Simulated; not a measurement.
# CrF5, HSE06: a self-consistent calculation at fixed positions

Program: an electronic-structure code (development build), plane waves with its own PAW datasets. The cell is a crystal's, with a point defect. It was generated, and needn't be a real material.

## Input

Lengths are in Å, energies in eV and positions fractional. Keys for the starting density, mixing and convergence are left out.

```yaml
crystal:
  lattice:
    - [-0.002435, 0.000692, 4.292874]
    - [3.116069, -3.130845, 2.144157]
    - [3.143286, 3.155627, -2.147707]
  atoms:
    - { symbol: Cr, position: [0.993343, 0.98954, 0.982948], spin: 3.0 }
    - { symbol: F, position: [0.069672, 0.212368, 0.412985] }
    - { symbol: F, position: [0.302601, 0.570393, 0.171471] }
    - { symbol: F, position: [0.894775, 0.79206, 0.574272] }
    - { symbol: F, position: [0.721211, 0.435533, 0.871343] }
    - { symbol: F, position: [0.53288, 0.9708, 0.039384] }
kpoints:
  mp_grid: { grid: [5, 4, 4], shift: [0, 0, 0] }
magnetization:
  spin_polarized: true
scf:
  occupations: { method: gaussian, width: 0.0947 }
hamiltonian:
  pseudopotentials: { kind: paw }
  xc: hse06
total_charge: -1
basis:
  ecutwfc: 420
```

## Result

- Free energy: -7411.2542 eV per cell, -1235.2090 eV per atom (its zero depends on the PAW datasets)
- Energy extrapolated to zero smearing: -7411.2542 eV per cell
- Valence electrons: 50
- k-points at the start of the run: 42
- Spin: collinear
- Total spin moment of the cell: about 2.0 μB

Electrons near each atom are the smooth valence density's integral over a sphere (radii in Å: Cr 1.40, F 0.96). The spheres may overlap, only waves up to 11 Å⁻¹ are summed, and the values aren't ionic charges. The spin moments are the program's own, from other spheres that don't overlap.

| Atom | Electrons | Spin moment, μB |
|---|---|---|
| Cr 1 | 12.91 | 2.19 |
| F 2 | 6.64 | -0.12 |
| F 3 | 6.63 | -0.15 |
| F 4 | 6.63 | -0.12 |
| F 5 | 6.64 | -0.13 |
| F 6 | 6.70 | -0.03 |

Long-wave Fourier components of the smooth valence density, as its integral over the cell times exp(-iG·r), in electrons:

| h k l | d, Å | Re | Im |
|---|---|---|---|
| 0 0 1 | 4.453 | 13.2 | -1.87 |
| 0 1 0 | 4.418 | 8.62 | 1.99 |
| 1 0 0 | 3.546 | 11.1 | 2.95 |
| 1 1 -1 | 3.545 | 9.57 | -0.92 |
| 1 0 -1 | 3.542 | 5.63 | -0.81 |
| 1 1 0 | 3.538 | 7.85 | 0.12 |
| 0 1 -1 | 3.143 | 7.50 | 0.71 |
| 0 1 1 | 3.130 | 4.70 | 1.40 |
| 1 1 -2 | 2.356 | -14.1 | -4.62 |
| 1 0 1 | 2.356 | -14.3 | 3.58 |
| 1 0 -2 | 2.352 | 12.1 | -0.89 |
| 1 1 1 | 2.350 | 10.0 | 0.54 |
| 1 -1 0 | 2.346 | 8.27 | 2.50 |
| 1 2 -1 | 2.345 | 9.61 | -1.00 |

This state isn't known to be the ground state. A hybrid can settle in a wrong state on a partly filled d or f shell, so these values are doubtful.
